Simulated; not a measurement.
# Mn4Lu2, a composed functional: a self-consistent calculation at fixed positions

Program: an electronic-structure code (development build), plane waves with its own PAW datasets. The cell is a known structure type with other elements put in, then strained and with its atoms displaced. It was generated, and needn't be a real material.

## Input

Lengths are in Å, energies in eV and positions fractional. Keys for the starting density, mixing and convergence are left out.

```yaml
crystal:
  lattice:
    - [-0.026353, 3.704218, 3.658785]
    - [3.639411, 0.012827, 3.619606]
    - [3.673394, 3.699022, -0.021157]
  atoms:
    - { symbol: Mn, position: [0.620234, 0.639286, 0.641237], spin: 4.5 }
    - { symbol: Mn, position: [0.133331, 0.634328, 0.607508], spin: 4.5 }
    - { symbol: Mn, position: [0.633228, 0.632758, 0.126035], spin: 4.5 }
    - { symbol: Mn, position: [0.618046, 0.105452, 0.645129], spin: 4.5 }
    - { symbol: Lu, position: [0.973875, 0.990539, 0.018019] }
    - { symbol: Lu, position: [0.266905, 0.237794, 0.232724] }
kpoints:
  mp_grid: { grid: [4, 4, 4], shift: [0, 0, 0] }
magnetization:
  spin_polarized: true
scf:
  occupations: { method: fermi_dirac }
hamiltonian:
  pseudopotentials: { kind: paw }
  xc:
    exchange: pbe
    correlation: pbe
    exx: [{ coeff: 0.324, omega: 0.518 }, { coeff: 0.083 }]
basis:
  ecutwfc: 420
```

## Result

- Free energy: -45053.1284 eV per cell, -7508.8547 eV per atom (its zero depends on the PAW datasets)
- Energy extrapolated to zero smearing: -45053.0748 eV per cell
- Valence electrons: 110
- k-points at the start of the run: 36
- Spin: collinear
- Total spin moment of the cell: about 0.2 μB

Electrons near each atom are the smooth valence density's integral over a sphere (radii in Å: Mn 1.40, Lu 1.40). The spheres may overlap, only waves up to 11 Å⁻¹ are summed, and the values aren't ionic charges. The spin moments are the program's own, from other spheres that don't overlap.

| Atom | Electrons | Spin moment, μB |
|---|---|---|
| Mn 1 | 14.56 | -3.75 |
| Mn 2 | 14.51 | 3.91 |
| Mn 3 | 14.57 | -3.78 |
| Mn 4 | 14.58 | 3.73 |
| Lu 5 | 23.10 | 0.03 |
| Lu 6 | 23.09 | 0.03 |

Long-wave Fourier components of the smooth valence density, as the integral over the cell of the density times exp(-iG·r), in electrons:

| h k l | d, Å | Re | Im |
|---|---|---|---|
| 1 0 0 | 4.267 | -0.16 | -0.12 |
| 0 0 1 | 4.259 | 6.15 | -4.32 |
| 1 1 1 | 4.226 | 1.95 | 4.22 |
| 0 1 0 | 4.206 | 7.22 | 1.14 |
| 1 0 1 | 3.695 | -1.83 | 0.97 |
| 0 1 1 | 3.669 | -0.64 | -4.34 |
| 1 1 0 | 3.649 | -2.95 | 4.65 |
| 1 0 -1 | 2.609 | 30.4 | 5.72 |
| 1 1 2 | 2.606 | 31.4 | 6.58 |
| 2 1 1 | 2.603 | 30.7 | 4.88 |
| 1 -1 0 | 2.601 | 31.0 | 0.59 |
| 0 1 -1 | 2.590 | 31.2 | -1.20 |
| 1 2 1 | 2.566 | 30.9 | 3.82 |
| 2 0 1 | 2.229 | 26.6 | 28.7 |

This state isn't known to be the ground state.
